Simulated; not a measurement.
# S2F2Nd2, r2SCAN: a self-consistent calculation at fixed positions

Program: an electronic-structure code (development build), plane waves with its own PAW datasets. The cell matches entry 1532166 of the Crystallography Open Database, at 1.011 times its volume per atom.

## Input

Lengths are in Å, energies in eV and positions fractional. Keys for the starting density, mixing and convergence are left out.

```yaml
crystal:
  lattice:
    - [3.952996, 0.0, 0.0]
    - [0.0, 3.952996, 0.0]
    - [0.0, 0.0, 6.94055]
  atoms:
    - { symbol: S, position: [0.25, 0.25, 0.6486] }
    - { symbol: S, position: [0.75, 0.75, 0.3514] }
    - { symbol: F, position: [0.75, 0.25, 0.0] }
    - { symbol: F, position: [0.25, 0.75, 0.0] }
    - { symbol: Nd, position: [0.25, 0.25, 0.23007] }
    - { symbol: Nd, position: [0.75, 0.75, 0.76993] }
kpoints:
  mp_grid: { grid: [5, 5, 3], shift: [0.5, 0.5, 0.5] }
magnetization:
  spin_polarized: false
scf:
  occupations: { method: fermi_dirac }
  lower_state_search: standard
hamiltonian:
  pseudopotentials: { kind: paw }
  xc: r2scan
basis:
  ecutwfc: 500
```

## Result

- Free energy: -18129.7841 eV per cell, -3021.6307 eV per atom (its zero depends on the PAW datasets)
- Energy extrapolated to zero smearing: -18129.3974 eV per cell
- Valence electrons: 54
- k-points at the start of the run: 38 (the crystal's symmetry wasn't imposed)
- Spin: not polarised

Electrons near each atom are the smooth valence density's integral over a sphere (radii in Å: S 1.32, F 0.96, Nd 1.40). The spheres may overlap, only waves up to 11 Å⁻¹ are summed, and the values aren't ionic charges.

| Atom | Electrons |
|---|---|
| S 1 | 5.42 |
| S 2 | 5.42 |
| F 3 | 6.75 |
| F 4 | 6.75 |
| Nd 5 | 11.37 |
| Nd 6 | 11.37 |

Long-wave Fourier components of the smooth valence density, as its integral over the cell times exp(-iG·r), in electrons:

| h k l | d, Å | Re | Im |
|---|---|---|---|
| 0 0 1 | 6.941 | 10.1 | 0.00 |
| 0 0 2 | 3.470 | -5.09 | 0.00 |
| 0 1 1 | 3.435 | -9.68 | 0.00 |
| 0 1 -1 | 3.435 | 9.68 | 0.00 |
| 1 0 1 | 3.435 | -9.68 | 0.00 |
| 1 0 -1 | 3.435 | 9.68 | 0.00 |
| 1 1 0 | 2.795 | -6.00 | 0.00 |
| 1 -1 0 | 2.795 | 6.02 | 0.00 |
| 0 1 2 | 2.608 | -6.48 | 0.00 |
| 0 1 -2 | 2.608 | 6.48 | 0.00 |
| 1 0 2 | 2.608 | -6.48 | 0.00 |
| 1 0 -2 | 2.608 | 6.48 | 0.00 |
| 1 1 1 | 2.593 | 11.1 | 0.00 |
| 1 1 -1 | 2.593 | 11.1 | 0.00 |

This state isn't known to be the ground state.
